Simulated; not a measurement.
# Se8Au2P2, PBEsol: a self-consistent calculation at fixed positions

Program: an electronic-structure code (development build), plane waves with its own PAW datasets. The cell is a known structure type with other elements put in, at an estimated volume, with no exact symmetry. It was generated, and needn't be a real material.

## Input

Lengths are in Å, energies in eV and positions fractional. Keys for the starting density, mixing and convergence are left out.

```yaml
crystal:
  lattice:
    - [6.08666966, 0.01968445, 0.02166019]
    - [1.35944269, 6.87202146, 0.00757041]
    - [0.38473196, 1.62774863, 7.93815049]
  atoms:
    - { symbol: Se, position: [0.422508, 0.243555, 0.366197] }
    - { symbol: Se, position: [0.587972, 0.736837, 0.630468] }
    - { symbol: Se, position: [0.041489, 0.023549, 0.703168] }
    - { symbol: Se, position: [0.952859, 0.978967, 0.292796] }
    - { symbol: Se, position: [0.163529, 0.52382, 0.669236] }
    - { symbol: Se, position: [0.852202, 0.475677, 0.334229] }
    - { symbol: Au, position: [0.004643, 0.995896, 0.007214] }
    - { symbol: Au, position: [0.494867, 0.499163, 0.505857] }
    - { symbol: Se, position: [0.712339, 0.296456, 0.988151] }
    - { symbol: Se, position: [0.283609, 0.712277, 0.016058] }
    - { symbol: P, position: [0.734041, 0.245317, 0.245829] }
    - { symbol: P, position: [0.264419, 0.756768, 0.756284] }
kpoints:
  mp_grid: { grid: [3, 3, 3], shift: [0.0, 0.0, 0.5] }
magnetization:
  spin_polarized: false
scf:
  occupations: { method: cold, width: 0.0795 }
  lower_state_search: "off"
hamiltonian:
  pseudopotentials: { kind: paw }
  xc: pbesol
basis:
  ecutwfc: 420
```

## Result

- Free energy: -70886.5203 eV per cell, -5907.2100 eV per atom (its zero depends on the PAW datasets)
- Energy extrapolated to zero smearing: -70886.5203 eV per cell
- Valence electrons: 176
- k-points at the start of the run: 14
- Spin: not polarised

Electrons near each atom are the smooth valence density's integral over a sphere (radii in Å: Se 1.40, Au 1.40, P 1.39). The spheres may overlap, only waves up to 11 Å⁻¹ are summed, and the values aren't ionic charges.

| Atom | Electrons |
|---|---|
| Se 1 | 15.27 |
| Se 2 | 15.31 |
| Se 3 | 15.30 |
| Se 4 | 15.44 |
| Se 5 | 15.29 |
| Se 6 | 15.14 |
| Au 7 | 18.20 |
| Au 8 | 18.19 |
| Se 9 | 15.29 |
| Se 10 | 15.36 |
| P 11 | 5.86 |
| P 12 | 5.74 |

Long-wave Fourier components of the smooth valence density, as its integral over the cell times exp(-iG·r), in electrons:

| h k l | d, Å | Re | Im |
|---|---|---|---|
| 0 0 1 | 7.936 | -13.2 | -0.72 |
| 0 1 0 | 6.727 | -7.92 | 0.23 |
| 1 0 0 | 5.967 | 11.5 | -0.57 |
| 0 1 1 | 5.732 | 6.12 | -2.13 |
| 1 1 0 | 4.959 | 65.1 | 0.55 |
| 1 0 1 | 4.795 | 46.9 | -2.08 |
| 1 0 -1 | 4.744 | 5.15 | 0.99 |
| 0 1 -1 | 4.688 | 53.4 | 3.32 |
| 1 1 1 | 4.539 | 41.4 | 0.50 |
| 1 -1 0 | 4.093 | 21.9 | -1.09 |
| 0 0 2 | 3.968 | 11.4 | -3.21 |
| 1 1 -1 | 3.936 | 25.0 | -1.53 |
| 1 -1 -1 | 3.820 | -1.59 | -4.09 |
| 0 1 2 | 3.765 | 15.0 | 1.51 |

This state isn't known to be the ground state.
